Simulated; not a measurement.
# Bi4MnS7, r2SCAN: a self-consistent calculation at fixed positions

Program: an electronic-structure code (development build), plane waves with its own PAW datasets. The cell is strained, with displaced atoms. It was generated, and needn't be a real material.

## Input

Lengths are in Å, energies in eV and positions fractional. Keys for the starting density, mixing and convergence are left out.

```yaml
crystal:
  lattice:
    - [-0.002731, 3.880327, -0.006846]
    - [6.404671, -1.944606, 0.035653]
    - [2.930573, 0.017656, -11.109542]
  atoms:
    - { symbol: Bi, position: [0.111442, 0.277293, 0.064572] }
    - { symbol: Bi, position: [0.121754, 0.749202, 0.949134] }
    - { symbol: Bi, position: [0.326707, 0.652577, 0.348703] }
    - { symbol: Bi, position: [0.575212, 0.320771, 0.68127] }
    - { symbol: Mn, position: [0.078336, 0.009275, 0.487285] }
    - { symbol: S, position: [0.970232, 0.967871, 0.30703] }
    - { symbol: S, position: [0.973537, 0.065003, 0.704558] }
    - { symbol: S, position: [0.267617, 0.46832, 0.873731] }
    - { symbol: S, position: [0.767137, 0.517447, 0.164024] }
    - { symbol: S, position: [0.381068, 0.750986, 0.546127] }
    - { symbol: S, position: [0.690799, 0.337941, 0.448146] }
    - { symbol: S, position: [0.394324, 0.983809, 0.009915] }
kpoints:
  mp_grid: { grid: [5, 3, 2], shift: [0.0, 0.0, 0.5] }
magnetization:
  spin_polarized: false
scf:
  occupations: { method: fermi_dirac, width: 0.0173 }
  lower_state_search: "off"
hamiltonian:
  pseudopotentials: { kind: paw }
  xc: r2scan
basis:
  ecutwfc: 500
```

## Result

- Free energy: -59884.0246 eV per cell, -4990.3354 eV per atom (its zero depends on the PAW datasets)
- Energy extrapolated to zero smearing: -59884.0193 eV per cell
- Valence electrons: 117
- k-points at the start of the run: 15
- Spin: not polarised

Electrons near each atom are the smooth valence density's integral over a sphere (radii in Å: Bi 1.40, Mn 1.40, S 1.32). The spheres may overlap, only waves up to 11 Å⁻¹ are summed, and the values aren't ionic charges.

| Atom | Electrons |
|---|---|
| Bi 1 | 12.92 |
| Bi 2 | 13.51 |
| Bi 3 | 12.72 |
| Bi 4 | 12.77 |
| Mn 5 | 14.37 |
| S 6 | 5.42 |
| S 7 | 5.41 |
| S 8 | 5.62 |
| S 9 | 5.26 |
| S 10 | 5.36 |
| S 11 | 5.30 |
| S 12 | 6.16 |

Long-wave Fourier components of the smooth valence density, as its integral over the cell times exp(-iG·r), in electrons:

| h k l | d, Å | Re | Im |
|---|---|---|---|
| 0 0 1 | 11.124 | -4.09 | -2.24 |
| 0 1 0 | 6.200 | 0.78 | -1.75 |
| 0 1 1 | 6.104 | 0.16 | 1.40 |
| 0 0 2 | 5.562 | 21.8 | 3.63 |
| 0 1 -1 | 4.918 | -20.1 | -1.79 |
| 0 1 2 | 4.777 | -11.9 | 5.26 |
| 0 0 3 | 3.708 | 14.5 | -8.29 |
| 1 -1 0 | 3.706 | 4.19 | -5.15 |
| 0 1 -2 | 3.705 | 35.6 | 5.50 |
| 1 0 0 | 3.701 | 11.9 | -22.2 |
| 0 1 3 | 3.604 | -27.2 | 1.06 |
| 1 0 1 | 3.597 | 3.10 | -13.1 |
| 1 -1 -1 | 3.593 | -20.7 | 4.24 |
| 1 -1 1 | 3.443 | 1.65 | 2.28 |

This state isn't known to be the ground state.
